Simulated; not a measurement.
# Rh3BGd, PBE: a self-consistent calculation at fixed positions

Program: an electronic-structure code (development build), plane waves with its own PAW datasets. The cell is strained, with displaced atoms. It was generated, and needn't be a real material.

## Input

Lengths are in Å, energies in eV and positions fractional. Keys for the starting density, mixing and convergence are left out.

```yaml
crystal:
  lattice:
    - [4.141081, -0.030687, -0.044332]
    - [-0.030687, 4.16014, 0.024718]
    - [-0.044332, 0.024718, 4.206268]
  atoms:
    - { symbol: Rh, position: [0.979987, 0.523772, 0.49751] }
    - { symbol: Rh, position: [0.481608, 0.995891, 0.4896] }
    - { symbol: Rh, position: [0.528587, 0.497428, 0.009798] }
    - { symbol: B, position: [0.507382, 0.475062, 0.499617] }
    - { symbol: Gd, position: [0.014254, 0.001568, 0.025937] }
kpoints:
  mp_grid: { grid: [4, 4, 4], shift: [0.0, 0.0, 0.5] }
magnetization:
  spin_polarized: false
scf:
  occupations: { method: fermi_dirac }
  lower_state_search: "off"
hamiltonian:
  pseudopotentials: { kind: paw }
  xc: pbe
basis:
  ecutwfc: 420
```

## Result

- Free energy: -28692.6836 eV per cell, -5738.5367 eV per atom (its zero depends on the PAW datasets)
- Energy extrapolated to zero smearing: -28692.2083 eV per cell
- Valence electrons: 72
- k-points at the start of the run: 32
- Spin: not polarised

Electrons near each atom are the smooth valence density's integral over a sphere (radii in Å: Rh 1.40, B 1.15, Gd 1.40). The spheres may overlap, only waves up to 11 Å⁻¹ are summed, and the values aren't ionic charges.

| Atom | Electrons |
|---|---|
| Rh 1 | 16.55 |
| Rh 2 | 16.53 |
| Rh 3 | 16.49 |
| B 4 | 3.52 |
| Gd 5 | 16.03 |

Long-wave Fourier components of the smooth valence density, as its integral over the cell times exp(-iG·r), in electrons:

| h k l | d, Å | Re | Im |
|---|---|---|---|
| 0 0 1 | 4.205 | -2.16 | -4.08 |
| 0 1 0 | 4.160 | -1.82 | 1.65 |
| 1 0 0 | 4.140 | -1.84 | 1.42 |
| 1 0 -1 | 2.982 | 1.22 | 1.30 |
| 0 1 1 | 2.975 | 0.90 | -3.47 |
| 1 -1 0 | 2.956 | 1.28 | -7.04 |
| 0 1 -1 | 2.940 | 0.84 | -0.33 |
| 1 0 1 | 2.920 | 0.97 | 0.27 |
| 1 1 0 | 2.913 | 0.97 | -3.80 |
| 1 -1 -1 | 2.445 | 33.4 | 2.24 |
| 1 1 -1 | 2.402 | 33.0 | -0.10 |
| 1 -1 1 | 2.392 | 32.0 | -0.19 |
| 1 1 1 | 2.387 | 32.2 | -2.46 |
| 0 0 2 | 2.103 | 28.7 | -1.98 |

This state isn't known to be the ground state.
